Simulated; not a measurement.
# KBe17O18, PBE +U: a self-consistent calculation at fixed positions

Program: an electronic-structure code (development build), plane waves with its own PAW datasets. The cell is a crystal's, with a point defect. It was generated, and needn't be a real material.

## Input

Lengths are in Å, energies in eV and positions fractional. Keys for the starting density, mixing and convergence are left out.

```yaml
crystal:
  lattice:
    - [8.12873672, 0.0, 0.0]
    - [-4.06436836, 7.0396925, 0.0]
    - [0.0, 0.0, 4.37596994]
  atoms:
    - { symbol: K, position: [0.111111111, 0.888888889, 0.0] }
    - { symbol: Be, position: [0.111111111, 0.222222222, 0.0] }
    - { symbol: Be, position: [0.111111111, 0.555555556, 0.0] }
    - { symbol: Be, position: [0.444444444, 0.888888889, 0.0] }
    - { symbol: Be, position: [0.444444444, 0.222222222, 0.0] }
    - { symbol: Be, position: [0.444444444, 0.555555556, 0.0] }
    - { symbol: Be, position: [0.777777778, 0.888888889, 0.0] }
    - { symbol: Be, position: [0.777777778, 0.222222222, 0.0] }
    - { symbol: Be, position: [0.777777778, 0.555555556, 0.0] }
    - { symbol: Be, position: [0.222222222, 0.777777778, 0.5] }
    - { symbol: Be, position: [0.222222222, 0.111111111, 0.5] }
    - { symbol: Be, position: [0.222222222, 0.444444444, 0.5] }
    - { symbol: Be, position: [0.555555556, 0.777777778, 0.5] }
    - { symbol: Be, position: [0.555555556, 0.111111111, 0.5] }
    - { symbol: Be, position: [0.555555556, 0.444444444, 0.5] }
    - { symbol: Be, position: [0.888888889, 0.777777778, 0.5] }
    - { symbol: Be, position: [0.888888889, 0.111111111, 0.5] }
    - { symbol: Be, position: [0.888888889, 0.444444444, 0.5] }
    - { symbol: O, position: [0.111111111, 0.888888889, 0.406799444] }
    - { symbol: O, position: [0.111111111, 0.222222222, 0.379] }
    - { symbol: O, position: [0.111111111, 0.555555556, 0.379] }
    - { symbol: O, position: [0.444444444, 0.888888889, 0.379] }
    - { symbol: O, position: [0.444444444, 0.222222222, 0.379] }
    - { symbol: O, position: [0.444444444, 0.555555556, 0.379] }
    - { symbol: O, position: [0.777777778, 0.888888889, 0.379] }
    - { symbol: O, position: [0.777777778, 0.222222222, 0.379] }
    - { symbol: O, position: [0.777777778, 0.555555556, 0.379] }
    - { symbol: O, position: [0.230406396, 0.769593604, 0.870087435] }
    - { symbol: O, position: [0.230406396, 0.127479458, 0.870087435], spin: 1.0 }
    - { symbol: O, position: [0.222222222, 0.444444444, 0.879] }
    - { symbol: O, position: [0.555555556, 0.777777778, 0.879] }
    - { symbol: O, position: [0.555555556, 0.111111111, 0.879] }
    - { symbol: O, position: [0.555555556, 0.444444444, 0.879] }
    - { symbol: O, position: [0.872520542, 0.769593604, 0.870087435] }
    - { symbol: O, position: [0.888888889, 0.111111111, 0.879] }
    - { symbol: O, position: [0.888888889, 0.444444444, 0.879] }
kpoints:
  mp_grid: { grid: [3, 3, 4], shift: [0.0, 0.0, 0.5] }
magnetization:
  spin_polarized: true
scf:
  occupations: { method: fermi_dirac }
hamiltonian:
  pseudopotentials: { kind: paw }
  xc: pbe
  hubbard:
    projectors: all-electron-ortho-atomic
    sites: [{ species: O, l: p, u_eff: 5.11 }]
basis:
  ecutwfc: 420
```

## Result

- Free energy: -13346.4246 eV per cell, -370.7340 eV per atom (its zero depends on the PAW datasets)
- Energy extrapolated to zero smearing: -13346.3547 eV per cell
- Valence electrons: 151
- k-points at the start of the run: 12
- Spin: collinear
- Total spin moment of the cell: about 1.0 μB

Electrons near each atom are the smooth valence density's integral over a sphere (radii in Å: K 1.40, Be 1.31, O 0.95). The spheres may overlap, only waves up to 11 Å⁻¹ are summed, and the values aren't ionic charges. The spin moments are the program's own, from other spheres that don't overlap.

| Atom | Electrons | Spin moment, μB |
|---|---|---|
| K 1 | 10.82 | 0.20 |
| Be 2 | 4.48 | 0.00 |
| Be 3 | 4.48 | 0.00 |
| Be 4 | 4.48 | 0.00 |
| Be 5 | 4.48 | 0.00 |
| Be 6 | 4.33 | 0.00 |
| Be 7 | 4.48 | 0.00 |
| Be 8 | 4.33 | 0.00 |
| Be 9 | 4.48 | 0.00 |
| Be 10 | 4.59 | 0.00 |
| Be 11 | 4.59 | 0.00 |
| Be 12 | 4.33 | 0.00 |
| Be 13 | 4.33 | 0.00 |
| Be 14 | 4.34 | 0.00 |
| Be 15 | 4.33 | 0.00 |
| Be 16 | 4.59 | 0.00 |
| Be 17 | 4.34 | 0.00 |
| Be 18 | 4.34 | 0.00 |
| O 19 | 6.09 | 0.06 |
| O 20 | 5.98 | 0.00 |
| O 21 | 5.98 | 0.00 |
| O 22 | 5.98 | 0.00 |
| O 23 | 5.98 | 0.00 |
| O 24 | 5.98 | 0.00 |
| O 25 | 5.98 | 0.00 |
| O 26 | 5.98 | 0.00 |
| O 27 | 5.98 | 0.00 |
| O 28 | 6.05 | 0.17 |
| O 29 | 6.05 | 0.17 |
| O 30 | 5.98 | 0.01 |
| O 31 | 5.98 | 0.01 |
| O 32 | 5.98 | 0.00 |
| O 33 | 5.98 | 0.01 |
| O 34 | 6.05 | 0.17 |
| O 35 | 5.98 | 0.00 |
| O 36 | 5.98 | 0.00 |

Long-wave Fourier components of the smooth valence density, as its integral over the cell times exp(-iG·r), in electrons:

| h k l | d, Å | Re | Im |
|---|---|---|---|
| 1 0 0 | 7.040 | 3.91 | -3.80 |
| 1 -1 0 | 7.040 | 1.34 | -5.29 |
| 0 1 0 | 7.040 | 3.91 | 3.80 |
| 0 0 1 | 4.376 | 4.42 | 1.40 |
| 2 -1 0 | 4.064 | -2.10 | -3.64 |
| 1 1 0 | 4.064 | 4.21 | 0.00 |
| 1 -2 0 | 4.064 | -2.10 | -3.64 |
| 1 0 1 | 3.716 | 3.26 | -2.43 |
| 1 0 -1 | 3.716 | 2.24 | -2.64 |
| 1 -1 1 | 3.716 | 1.17 | -3.26 |
| 1 -1 -1 | 3.716 | 0.47 | -4.03 |
| 0 1 1 | 3.716 | 2.24 | 2.65 |
| 0 1 -1 | 3.716 | 3.26 | 2.43 |
| 2 0 0 | 3.520 | -0.45 | -4.06 |

This state isn't known to be the ground state.
